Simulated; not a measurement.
# Cu2CdSnS4, PBE: a self-consistent calculation at fixed positions

Program: an electronic-structure code (development build), plane waves with its own PAW datasets. The cell is a known structure type with other elements put in, then strained and with its atoms displaced. It was generated, and needn't be a real material.

## Input

Lengths are in Å, energies in eV and positions fractional. Keys for the starting density, mixing and convergence are left out.

```yaml
crystal:
  lattice:
    - [-0.054001, 5.69506, -0.016795]
    - [5.579116, -0.054001, -0.06003]
    - [2.822483, 2.837295, -5.532044]
  atoms:
    - { symbol: Cu, position: [0.014924, 0.007794, 0.986118] }
    - { symbol: Cu, position: [0.734879, 0.234825, 0.51502] }
    - { symbol: Cd, position: [0.239629, 0.729744, 0.511787] }
    - { symbol: Sn, position: [0.496847, 0.503752, 0.003333] }
    - { symbol: S, position: [0.375433, 0.882826, 0.74528] }
    - { symbol: S, position: [0.139958, 0.127912, 0.254685] }
    - { symbol: S, position: [0.866448, 0.352292, 0.757288] }
    - { symbol: S, position: [0.62592, 0.619876, 0.274829] }
kpoints:
  mp_grid: { grid: [4, 4, 4], shift: [0.5, 0.0, 0.0] }
magnetization:
  spin_polarized: false
scf:
  occupations: { method: fermi_dirac }
  lower_state_search: "off"
hamiltonian:
  pseudopotentials: { kind: paw }
  xc: pbe
basis:
  ecutwfc: 420
```

## Result

- Free energy: -31139.9447 eV per cell, -3892.4931 eV per atom (its zero depends on the PAW datasets)
- Energy extrapolated to zero smearing: -31139.9403 eV per cell
- Valence electrons: 96
- k-points at the start of the run: 32
- Spin: not polarised

Electrons near each atom are the smooth valence density's integral over a sphere (radii in Å: Cu 1.40, Cd 1.40, Sn 1.40, S 1.32). The spheres may overlap, only waves up to 11 Å⁻¹ are summed, and the values aren't ionic charges.

| Atom | Electrons |
|---|---|
| Cu 1 | 18.42 |
| Cu 2 | 18.54 |
| Cd 3 | 18.97 |
| Sn 4 | 12.30 |
| S 5 | 5.45 |
| S 6 | 5.45 |
| S 7 | 5.43 |
| S 8 | 5.38 |

Long-wave Fourier components of the smooth valence density, as its integral over the cell times exp(-iG·r), in electrons:

| h k l | d, Å | Re | Im |
|---|---|---|---|
| 0 0 1 | 5.493 | -6.71 | 4.22 |
| 1 0 1 | 5.069 | 6.38 | -0.24 |
| 1 0 0 | 5.042 | 4.97 | -1.86 |
| 0 1 1 | 5.017 | 7.53 | 1.38 |
| 0 1 0 | 4.930 | 6.01 | -1.52 |
| 1 -1 0 | 4.023 | -5.85 | 0.41 |
| 1 1 1 | 3.947 | -5.69 | -3.02 |
| 1 -1 -1 | 3.263 | 52.6 | 12.2 |
| 1 1 2 | 3.236 | 53.7 | 12.5 |
| 1 -1 1 | 3.228 | 51.4 | -14.3 |
| 1 1 0 | 3.175 | 51.7 | -8.12 |
| 0 1 2 | 3.092 | 4.80 | 1.16 |
| 1 0 2 | 3.089 | 6.19 | 2.36 |
| 1 0 -1 | 3.071 | 7.89 | -4.08 |

This state isn't known to be the ground state.
